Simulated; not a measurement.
# Y2Se2O2, PBE: a self-consistent calculation at fixed positions

Program: an electronic-structure code (development build), plane waves with its own PAW datasets. The cell is a known structure type with other elements put in, then strained and with its atoms displaced. It was generated, and needn't be a real material.

## Input

Lengths are in Å, energies in eV and positions fractional. Keys for the starting density, mixing and convergence are left out.

```yaml
crystal:
  lattice:
    - [4.209888, -0.013391, 0.007571]
    - [-2.116541, 3.571999, -0.016021]
    - [-2.096254, 1.171701, 6.881618]
  atoms:
    - { symbol: "Y", position: [0.216437, 0.728458, 0.732791] }
    - { symbol: "Y", position: [0.801458, 0.304856, 0.264288] }
    - { symbol: Se, position: [0.381044, 0.59563, 0.11948] }
    - { symbol: Se, position: [0.621945, 0.323537, 0.893566] }
    - { symbol: O, position: [0.089664, 0.876753, 0.377035] }
    - { symbol: O, position: [0.829943, 0.094578, 0.606133] }
kpoints:
  mp_grid: { grid: [5, 5, 3], shift: [0.5, 0.0, 0.5] }
magnetization:
  spin_polarized: false
scf:
  occupations: { method: fermi_dirac }
  lower_state_search: "off"
hamiltonian:
  pseudopotentials: { kind: paw }
  xc: pbe
basis:
  ecutwfc: 420
```

## Result

- Free energy: -19773.8144 eV per cell, -3295.6357 eV per atom (its zero depends on the PAW datasets)
- Energy extrapolated to zero smearing: -19773.7314 eV per cell
- Valence electrons: 66
- k-points at the start of the run: 38
- Spin: not polarised

Electrons near each atom are the smooth valence density's integral over a sphere (radii in Å: Y 1.40, Se 1.40, O 0.95). The spheres may overlap, only waves up to 11 Å⁻¹ are summed, and the values aren't ionic charges.

| Atom | Electrons |
|---|---|
| Y 1 | 9.03 |
| Y 2 | 9.20 |
| Se 3 | 15.41 |
| Se 4 | 15.40 |
| O 5 | 5.53 |
| O 6 | 5.53 |

Long-wave Fourier components of the smooth valence density, as its integral over the cell times exp(-iG·r), in electrons:

| h k l | d, Å | Re | Im |
|---|---|---|---|
| 0 0 1 | 6.889 | 11.8 | -1.40 |
| 1 -1 -1 | 3.576 | -9.19 | 4.29 |
| 1 0 0 | 3.561 | -7.61 | 1.74 |
| 0 1 0 | 3.517 | -10.6 | -3.00 |
| 0 0 2 | 3.445 | -7.13 | -0.36 |
| 1 -1 0 | 3.436 | -12.4 | -0.26 |
| 1 0 -1 | 3.413 | -14.7 | 0.63 |
| 0 1 1 | 3.363 | -12.9 | 0.88 |
| 1 -1 -2 | 2.964 | -19.7 | 3.72 |
| 1 0 1 | 2.962 | -20.4 | -2.09 |
| 0 1 -1 | 2.944 | -19.3 | -7.80 |
| 1 -1 1 | 2.739 | 7.40 | -5.08 |
| 1 0 -2 | 2.722 | 5.62 | 0.10 |
| 0 1 2 | 2.691 | 12.5 | 1.15 |

This state isn't known to be the ground state.
